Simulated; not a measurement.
# O6Au4, PBE0: a self-consistent calculation at fixed positions

Program: an electronic-structure code (development build), plane waves with its own PAW datasets. The cell is strained, with displaced atoms. It was generated, and needn't be a real material.

## Input

Lengths are in Å, energies in eV and positions fractional. Keys for the starting density, mixing and convergence are left out.

```yaml
crystal:
  lattice:
    - [0.008903, -0.002629, 3.886292]
    - [-0.038143, -5.303687, 1.946749]
    - [6.467972, 0.05325, -1.928268]
  atoms:
    - { symbol: O, position: [0.789922, 0.004361, 0.989521] }
    - { symbol: O, position: [0.578568, 0.506213, 0.524539] }
    - { symbol: O, position: [0.947294, 0.551341, 0.177152] }
    - { symbol: O, position: [0.283988, 0.501265, 0.854154] }
    - { symbol: O, position: [0.482316, 0.03667, 0.298235] }
    - { symbol: O, position: [0.204605, 0.992088, 0.655405] }
    - { symbol: Au, position: [0.551944, 0.752644, 0.945254] }
    - { symbol: Au, position: [0.433377, 0.229401, 0.068629] }
    - { symbol: Au, position: [0.426998, 0.262723, 0.594709] }
    - { symbol: Au, position: [0.063898, 0.73448, 0.41362] }
kpoints:
  mp_grid: { grid: [4, 2, 2], shift: [0, 0, 0] }
magnetization:
  spin_polarized: false
scf:
  occupations: { method: fermi_dirac }
hamiltonian:
  pseudopotentials: { kind: paw }
  xc: pbe0
basis:
  ecutwfc: 420
```

## Result

The hybrid ran on the mesh above. Its free energy and density were then corrected to a 5×4×3 mesh, by adding the change that a PBE run showed between the two meshes.

- Free energy: -55981.1523 eV per cell, -5598.1152 eV per atom (its zero depends on the PAW datasets)
- Valence electrons: 112
- k-points at the start of the run: 12
- Spin: not polarised

Electrons near each atom are the smooth valence density's integral over a sphere (radii in Å: O 0.95, Au 1.40). The spheres may overlap, only waves up to 11 Å⁻¹ are summed, and the values aren't ionic charges.

| Atom | Electrons |
|---|---|
| O 1 | 5.95 |
| O 2 | 5.74 |
| O 3 | 5.77 |
| O 4 | 5.66 |
| O 5 | 5.61 |
| O 6 | 5.57 |
| Au 7 | 18.22 |
| Au 8 | 18.71 |
| Au 9 | 18.07 |
| Au 10 | 18.22 |

Long-wave Fourier components of the smooth valence density, as the integral over the cell of the density times exp(-iG·r), in electrons:

| h k l | d, Å | Re | Im |
|---|---|---|---|
| 0 0 1 | 6.472 | 3.86 | -0.65 |
| 0 1 0 | 5.302 | -0.32 | 1.00 |
| 0 1 -1 | 4.134 | 0.00 | 2.11 |
| 0 1 1 | 4.069 | 9.26 | -0.41 |
| 1 0 0 | 3.520 | -26.7 | -13.3 |
| 1 1 -1 | 3.515 | -22.3 | -18.1 |
| 1 1 0 | 3.512 | -13.5 | 26.0 |
| 1 0 -1 | 3.502 | -20.2 | 22.8 |
| 0 0 2 | 3.236 | 27.1 | -3.75 |
| 1 0 1 | 2.799 | -8.55 | -0.26 |
| 1 1 -2 | 2.788 | -1.40 | 0.62 |
| 1 1 1 | 2.785 | -3.76 | -0.51 |
| 0 1 -2 | 2.782 | 31.6 | 4.05 |
| 1 0 -2 | 2.772 | -10.3 | -8.60 |

This state isn't known to be the ground state.
